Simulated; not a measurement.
# H15Li4B4, a composed functional: a self-consistent calculation at fixed positions

Program: an electronic-structure code (development build), plane waves with its own PAW datasets. The cell is a crystal's, with a point defect. It was generated, and needn't be a real material.

## Input

Lengths are in Å, energies in eV and positions fractional. Keys for the starting density, mixing and convergence are left out.

```yaml
crystal:
  lattice:
    - [-6.542633, -0.006328, -0.113258]
    - [0.087724, -5.268856, 5.481731]
    - [0.049069, 2.687608, 2.794197]
  atoms:
    - { symbol: H, position: [0.763791, 0.111657, 0.751204] }
    - { symbol: H, position: [0.752601, 0.602319, 0.775767] }
    - { symbol: H, position: [0.232319, 0.369807, 0.206033] }
    - { symbol: H, position: [0.244152, 0.8791, 0.195183] }
    - { symbol: Li, position: [0.997468, 0.000816, 0.010196] }
    - { symbol: Li, position: [0.003435, 0.509216, 0.002015] }
    - { symbol: Li, position: [0.493038, 0.004832, 0.995982] }
    - { symbol: Li, position: [0.505204, 0.49873, 0.995428] }
    - { symbol: B, position: [0.735072, 0.026668, 0.472206] }
    - { symbol: B, position: [0.744469, 0.522409, 0.498212] }
    - { symbol: B, position: [0.248754, 0.23917, 0.987302] }
    - { symbol: B, position: [0.249936, 0.755191, 0.014877] }
    - { symbol: H, position: [0.889419, 0.410411, 0.445858] }
    - { symbol: H, position: [0.10743, 0.245495, 0.814837] }
    - { symbol: H, position: [0.096204, 0.738722, 0.810364] }
    - { symbol: H, position: [0.594702, 0.404949, 0.488404] }
    - { symbol: H, position: [0.614967, 0.909039, 0.462972] }
    - { symbol: H, position: [0.407913, 0.235592, 0.81896] }
    - { symbol: H, position: [0.408091, 0.743746, 0.841149] }
    - { symbol: H, position: [0.753343, 0.111189, 0.263547] }
    - { symbol: H, position: [0.754349, 0.619074, 0.250739] }
    - { symbol: H, position: [0.241074, 0.129094, 0.22758] }
    - { symbol: H, position: [0.23344, 0.625215, 0.235666] }
kpoints:
  mp_grid: { grid: [3, 3, 5], shift: [0.0, 0.0, 0.0] }
magnetization:
  spin_polarized: false
scf:
  occupations: { method: tetrahedron }
  lower_state_search: "off"
hamiltonian:
  pseudopotentials: { kind: paw }
  xc: { exchange: r2scan, correlation: pbe }
basis:
  ecutwfc: 500
```

## Result

- Free energy: -1692.3484 eV per cell, -73.5804 eV per atom (its zero depends on the PAW datasets)
- Valence electrons: 39
- k-points at the start of the run: 23
- Spin: not polarised

Electrons near each atom are the smooth valence density's integral over a sphere (radii in Å: H 0.66, Li 1.40, B 1.15). The spheres may overlap, only waves up to 11 Å⁻¹ are summed, and the values aren't ionic charges.

| Atom | Electrons |
|---|---|
| H 1 | 0.74 |
| H 2 | 0.77 |
| H 3 | 0.72 |
| H 4 | 0.81 |
| Li 5 | 2.66 |
| Li 6 | 2.74 |
| Li 7 | 2.71 |
| Li 8 | 2.65 |
| B 9 | 3.45 |
| B 10 | 3.43 |
| B 11 | 3.59 |
| B 12 | 3.50 |
| H 13 | 0.73 |
| H 14 | 0.86 |
| H 15 | 0.76 |
| H 16 | 0.73 |
| H 17 | 0.81 |
| H 18 | 0.77 |
| H 19 | 0.76 |
| H 20 | 0.95 |
| H 21 | 0.82 |
| H 22 | 0.78 |
| H 23 | 0.75 |

Long-wave Fourier components of the smooth valence density, as its integral over the cell times exp(-iG·r), in electrons:

| h k l | d, Å | Re | Im |
|---|---|---|---|
| 0 1 0 | 7.596 | -0.50 | -0.62 |
| 1 0 0 | 6.540 | -0.67 | -0.49 |
| 1 -1 0 | 5.012 | -0.95 | -0.67 |
| 1 1 0 | 4.902 | -0.52 | -0.84 |
| 0 0 1 | 3.873 | 8.04 | -1.31 |
| 0 2 0 | 3.798 | 6.25 | -3.04 |
| 0 1 1 | 3.506 | 1.05 | 0.36 |
| 0 1 -1 | 3.397 | 0.52 | 0.91 |
| 1 0 -1 | 3.369 | 1.54 | -9.27 |
| 1 -2 0 | 3.317 | -2.74 | 10.1 |
| 1 0 1 | 3.297 | -0.04 | -9.76 |
| 2 0 0 | 3.270 | -3.29 | -1.44 |
| 1 2 0 | 3.253 | 1.92 | 8.48 |
| 1 -1 -1 | 3.133 | 0.38 | -0.87 |

This state isn't known to be the ground state.
